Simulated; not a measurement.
# N2Cu6, PBE: a self-consistent calculation at fixed positions

Program: an electronic-structure code (development build), plane waves with its own PAW datasets. The cell matches entry 1536894 of the Crystallography Open Database, at 1.040 times its volume per atom.

## Input

Lengths are in Å, energies in eV and positions fractional. Keys for the starting density, mixing and convergence are left out.

```yaml
crystal:
  lattice:
    - [3.86428457, 0.0, 0.0]
    - [0.0, 7.72856913, 0.0]
    - [0.0, 0.0, 3.86428457]
  atoms:
    - { symbol: "N", position: [0.0, 0.0, 0.0] }
    - { symbol: "N", position: [0.0, 0.5, 0.0] }
    - { symbol: Cu, position: [0.5, 0.0, 0.0], spin: 1, spin_axis: [-0.93742, -0.06553, 0.34198] }
    - { symbol: Cu, position: [0.5, 0.5, 0.0], spin: 1, spin_axis: [0.67244, 0.46861, 0.57291] }
    - { symbol: Cu, position: [0.0, 0.25, 0.0], spin: 1, spin_axis: [-0.64718, -0.76042, 0.05401] }
    - { symbol: Cu, position: [0.0, 0.75, 0.0], spin: 1, spin_axis: [-0.1301, 0.94922, 0.28647] }
    - { symbol: Cu, position: [0.0, 0.0, 0.5], spin: 1, spin_axis: [0.32385, -0.84491, 0.42573] }
    - { symbol: Cu, position: [0.0, 0.5, 0.5], spin: 1, spin_axis: [0.69179, -0.5633, 0.4518] }
kpoints:
  mp_grid: { grid: [5, 3, 5], shift: [0.0, 0.0, 0.0] }
magnetization:
  noncollinear: true
  spin_orbit: false
scf:
  occupations: { method: fermi_dirac }
hamiltonian:
  pseudopotentials: { kind: paw }
  xc: pbe
basis:
  ecutwfc: 420
```

## Result

- Free energy: -40516.6538 eV per cell, -5064.5817 eV per atom (its zero depends on the PAW datasets)
- Energy extrapolated to zero smearing: -40516.6526 eV per cell
- Valence electrons: 124
- k-points at the start of the run: 27
- Spin: spinor wavefunctions, with every site's spin moment under 0.01 μB

Electrons near each atom are the smooth valence density's integral over a sphere (radii in Å: N 1.02, Cu 1.40). The spheres may overlap, only waves up to 11 Å⁻¹ are summed, and the values aren't ionic charges.

| Atom | Electrons |
|---|---|
| N 1 | 5.00 |
| N 2 | 5.00 |
| Cu 3 | 18.90 |
| Cu 4 | 18.90 |
| Cu 5 | 18.90 |
| Cu 6 | 18.90 |
| Cu 7 | 18.90 |
| Cu 8 | 18.90 |

Long-wave Fourier components of the smooth valence density, as its integral over the cell times exp(-iG·r), in electrons:

| h k l | d, Å | Re | Im |
|---|---|---|---|
| 0 0 1 | 3.864 | 39.7 | 0.00 |
| 1 0 0 | 3.864 | 39.7 | 0.00 |
| 0 2 0 | 3.864 | 39.7 | 0.00 |
| 1 0 1 | 2.732 | -21.6 | 0.00 |
| 1 0 -1 | 2.732 | -21.6 | 0.00 |
| 0 2 1 | 2.732 | -21.6 | 0.00 |
| 0 2 -1 | 2.732 | -21.6 | 0.00 |
| 1 2 0 | 2.732 | -21.6 | 0.00 |
| 1 -2 0 | 2.732 | -21.6 | 0.00 |
| 1 2 1 | 2.231 | -69.2 | 0.00 |
| 1 2 -1 | 2.231 | -69.2 | 0.00 |
| 1 -2 1 | 2.231 | -69.2 | 0.00 |
| 1 -2 -1 | 2.231 | -69.2 | 0.00 |
| 0 0 2 | 1.932 | 70.3 | 0.00 |

This state isn't known to be the ground state.
